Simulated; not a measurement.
# Ba2BiYO6, a composed functional: a self-consistent calculation at fixed positions

Program: an electronic-structure code (development build), plane waves with its own PAW datasets. The cell is a slab in vacuum. It was generated, and needn't be a real material.

## Input

Lengths are in Å, energies in eV and positions fractional. Keys for the starting density, mixing and convergence are left out.

```yaml
crystal:
  lattice:
    - [6.234294, 0.0, 0.0]
    - [-0.025622, 8.825731, 0.0]
    - [0.0, 0.0, 18.89552323]
  atoms:
    - { symbol: Ba, position: [0.912017, 0.65025, 0.54403812] }
    - { symbol: Ba, position: [0.875555, 0.128132, 0.54920953] }
    - { symbol: Bi, position: [0.350969, 0.420621, 0.54125585] }
    - { symbol: "Y", position: [0.372323, 0.873029, 0.53146916] }
    - { symbol: O, position: [0.380774, 0.621591, 0.550158] }
    - { symbol: O, position: [0.099397, 0.89844, 0.46383486] }
    - { symbol: O, position: [0.401451, 0.107979, 0.53442162] }
    - { symbol: O, position: [0.127936, 0.387673, 0.45026789] }
    - { symbol: O, position: [0.612034, 0.397143, 0.46625357] }
    - { symbol: O, position: [0.579971, 0.868039, 0.449842] }
kpoints:
  mp_grid: { grid: [3, 2, 1], shift: [0.5, 0.5, 0.0] }
magnetization:
  spin_polarized: false
scf:
  occupations: { method: fermi_dirac }
  lower_state_search: "off"
hamiltonian:
  pseudopotentials: { kind: paw }
  xc: { exchange: { pbe: 0.27, rpw86: 0.73 }, correlation: pbe }
efield:
  axis: 3
  dipole_correction: true
basis:
  ecutwfc: 420
```

## Result

- Free energy: -31740.8458 eV per cell, -3174.0846 eV per atom (its zero depends on the PAW datasets)
- Energy extrapolated to zero smearing: -31740.6261 eV per cell
- Valence electrons: 82
- k-points at the start of the run: 3
- Spin: not polarised

Electrons near each atom are the smooth valence density's integral over a sphere (radii in Å: Ba 1.40, Bi 1.40, Y 1.40, O 0.95). The spheres may overlap, only waves up to 11 Å⁻¹ are summed, and the values aren't ionic charges.

| Atom | Electrons |
|---|---|
| Ba 1 | 7.29 |
| Ba 2 | 7.25 |
| Bi 3 | 13.31 |
| Y 4 | 9.43 |
| O 5 | 5.85 |
| O 6 | 5.44 |
| O 7 | 5.50 |
| O 8 | 5.34 |
| O 9 | 5.37 |
| O 10 | 5.42 |

Long-wave Fourier components of the smooth valence density, as the integral over the cell of the density times exp(-iG·r), in electrons:

| h k l | d, Å | Re | Im |
|---|---|---|---|
| 0 0 1 | 18.895 | -77.7 | 7.76 |
| 0 0 2 | 9.448 | 66.0 | -13.7 |
| 0 1 0 | 8.826 | -4.27 | 1.99 |
| 0 1 1 | 7.997 | 4.03 | -3.51 |
| 0 1 -1 | 7.997 | 3.81 | -0.32 |
| 0 1 2 | 6.449 | -3.08 | 4.58 |
| 0 1 -2 | 6.449 | -2.78 | -1.20 |
| 0 0 3 | 6.298 | -49.5 | 16.9 |
| 1 0 0 | 6.234 | -12.1 | -16.0 |
| 1 0 1 | 5.920 | 14.7 | 13.3 |
| 1 0 -1 | 5.920 | 8.78 | 17.5 |
| 1 0 2 | 5.204 | -16.3 | -9.48 |
| 1 0 -2 | 5.204 | -5.12 | -17.8 |
| 0 1 3 | 5.127 | 1.63 | -4.97 |

This state isn't known to be the ground state.
